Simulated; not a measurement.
# SbCr3O, PBE +U: a self-consistent calculation at fixed positions

Program: an electronic-structure code (development build), plane waves with its own PAW datasets. The cell is a known structure type with other elements put in, then strained and with its atoms displaced. It was generated, and needn't be a real material.

## Input

Lengths are in Å, energies in eV and positions fractional. Keys for the starting density, mixing and convergence are left out.

```yaml
crystal:
  lattice:
    - [4.426038, -0.008517, 0.016784]
    - [-0.008517, 4.419665, 0.035356]
    - [0.016784, 0.035356, 4.346342]
  atoms:
    - { symbol: Sb, position: [0.502022, 0.503106, 0.491457] }
    - { symbol: Cr, position: [0.508421, 0.018225, 0.966131], spin: 3.0 }
    - { symbol: Cr, position: [0.0141, 0.506401, 0.039048], spin: 3.0 }
    - { symbol: Cr, position: [0.003499, 0.97776, 0.467675], spin: 3.0 }
    - { symbol: O, position: [0.981431, 0.96603, 0.028893] }
kpoints:
  mp_grid: { grid: [4, 4, 4], shift: [0.0, 0.5, 0.5] }
magnetization:
  spin_polarized: true
scf:
  occupations: { method: fermi_dirac, width: 0.0753 }
hamiltonian:
  pseudopotentials: { kind: paw }
  xc: pbe
  hubbard: { projectors: atomic, sites: [{ species: Cr, l: d, u_eff: 6.17 }] }
basis:
  ecutwfc: 420
```

## Result

- Free energy: -17175.5428 eV per cell, -3435.1086 eV per atom (its zero depends on the PAW datasets)
- Energy extrapolated to zero smearing: -17175.5319 eV per cell
- Valence electrons: 63
- k-points at the start of the run: 32
- Spin: collinear
- Total spin moment of the cell: about 13.0 μB

Electrons near each atom are the smooth valence density's integral over a sphere (radii in Å: Sb 1.40, Cr 1.40, O 0.95). The spheres may overlap, only waves up to 11 Å⁻¹ are summed, and the values aren't ionic charges. The spin moments are the program's own, from other spheres that don't overlap.

| Atom | Electrons | Spin moment, μB |
|---|---|---|
| Sb 1 | 13.19 | -0.40 |
| Cr 2 | 13.07 | 3.55 |
| Cr 3 | 13.15 | 3.42 |
| Cr 4 | 13.28 | 3.22 |
| O 5 | 5.72 | -0.24 |

Long-wave Fourier components of the smooth valence density, as its integral over the cell times exp(-iG·r), in electrons:

| h k l | d, Å | Re | Im |
|---|---|---|---|
| 1 0 0 | 4.426 | 5.10 | 0.10 |
| 0 1 0 | 4.419 | 4.87 | 2.08 |
| 0 0 1 | 4.346 | 4.75 | -4.19 |
| 1 -1 0 | 3.133 | 3.96 | -2.08 |
| 0 1 1 | 3.124 | 5.00 | 0.90 |
| 1 1 0 | 3.121 | 3.95 | 5.21 |
| 1 0 1 | 3.113 | 3.79 | -6.40 |
| 1 0 -1 | 3.089 | 4.26 | 6.94 |
| 0 1 -1 | 3.074 | 3.35 | -3.38 |
| 1 1 1 | 2.555 | -28.0 | 0.48 |
| 1 -1 -1 | 2.549 | -28.1 | 3.33 |
| 1 -1 1 | 2.534 | -28.3 | -1.74 |
| 1 1 -1 | 2.515 | -28.4 | 5.43 |
| 2 0 0 | 2.213 | 32.2 | -1.82 |

This state isn't known to be the ground state.
